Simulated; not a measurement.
# Cs2FeF6Na, r2SCAN: a self-consistent calculation at fixed positions

Program: an electronic-structure code (development build), plane waves with its own PAW datasets. The cell is a slab in vacuum. It was generated, and needn't be a real material.

## Input

Lengths are in Å, energies in eV and positions fractional. Keys for the starting density, mixing and convergence are left out.

```yaml
crystal:
  lattice:
    - [6.207419, 0.0, 0.0]
    - [0.00657, 8.771915, 0.0]
    - [0.0, 0.0, 19.05073234]
  atoms:
    - { symbol: Cs, position: [0.647765, 0.351806, 0.45364011] }
    - { symbol: Cs, position: [0.565599, 0.828676, 0.44975102] }
    - { symbol: Fe, position: [0.046133, 0.129844, 0.44617707] }
    - { symbol: F, position: [0.811712, 0.593637, 0.55382293] }
    - { symbol: F, position: [0.096086, 0.357641, 0.45241256] }
    - { symbol: F, position: [0.867596, 0.104588, 0.53079615] }
    - { symbol: F, position: [0.090208, 0.880178, 0.4592475] }
    - { symbol: F, position: [0.359275, 0.122481, 0.52508886] }
    - { symbol: F, position: [0.393267, 0.622538, 0.54303865] }
    - { symbol: Na, position: [0.088407, 0.596475, 0.46836711] }
kpoints:
  mp_grid: { grid: [3, 2, 1], shift: [0.5, 0.5, 0.0] }
magnetization:
  spin_polarized: false
scf:
  occupations: { method: fermi_dirac }
  lower_state_search: "off"
hamiltonian:
  pseudopotentials: { kind: paw }
  xc: r2scan
efield:
  axis: 3
  dipole_correction: true
basis:
  ecutwfc: 500
```

## Result

- Free energy: -22202.8593 eV per cell, -2220.2859 eV per atom (its zero depends on the PAW datasets)
- Energy extrapolated to zero smearing: -22202.7253 eV per cell
- Valence electrons: 85
- k-points at the start of the run: 3
- Spin: not polarised

Electrons near each atom are the smooth valence density's integral over a sphere (radii in Å: Cs 1.40, Fe 1.40, F 0.96, Na 1.40). The spheres may overlap, only waves up to 11 Å⁻¹ are summed, and the values aren't ionic charges.

| Atom | Electrons |
|---|---|
| Cs 1 | 6.68 |
| Cs 2 | 6.66 |
| Fe 3 | 15.06 |
| F 4 | 6.54 |
| F 5 | 6.70 |
| F 6 | 6.60 |
| F 7 | 6.64 |
| F 8 | 6.55 |
| F 9 | 6.56 |
| Na 10 | 8.31 |

Long-wave Fourier components of the smooth valence density, as the integral over the cell of the density times exp(-iG·r), in electrons:

| h k l | d, Å | Re | Im |
|---|---|---|---|
| 0 0 1 | 19.051 | -80.8 | -8.85 |
| 0 0 2 | 9.525 | 68.8 | 15.9 |
| 0 1 0 | 8.772 | 2.91 | -6.51 |
| 0 1 1 | 7.968 | -6.56 | 2.89 |
| 0 1 -1 | 7.968 | 0.89 | 9.50 |
| 0 1 2 | 6.453 | 9.37 | 0.60 |
| 0 1 -2 | 6.453 | -4.09 | -11.2 |
| 0 0 3 | 6.350 | -51.6 | -19.9 |
| 1 0 0 | 6.207 | 19.4 | -6.15 |
| 1 0 1 | 5.902 | -21.5 | -0.12 |
| 1 0 -1 | 5.902 | -15.5 | 12.6 |
| 1 0 2 | 5.201 | 21.8 | 5.81 |
| 1 0 -2 | 5.201 | 10.3 | -18.5 |
| 0 1 3 | 5.144 | -10.8 | -3.28 |

This state isn't known to be the ground state. Spin polarisation was switched off, and a magnetic state may lie much lower.
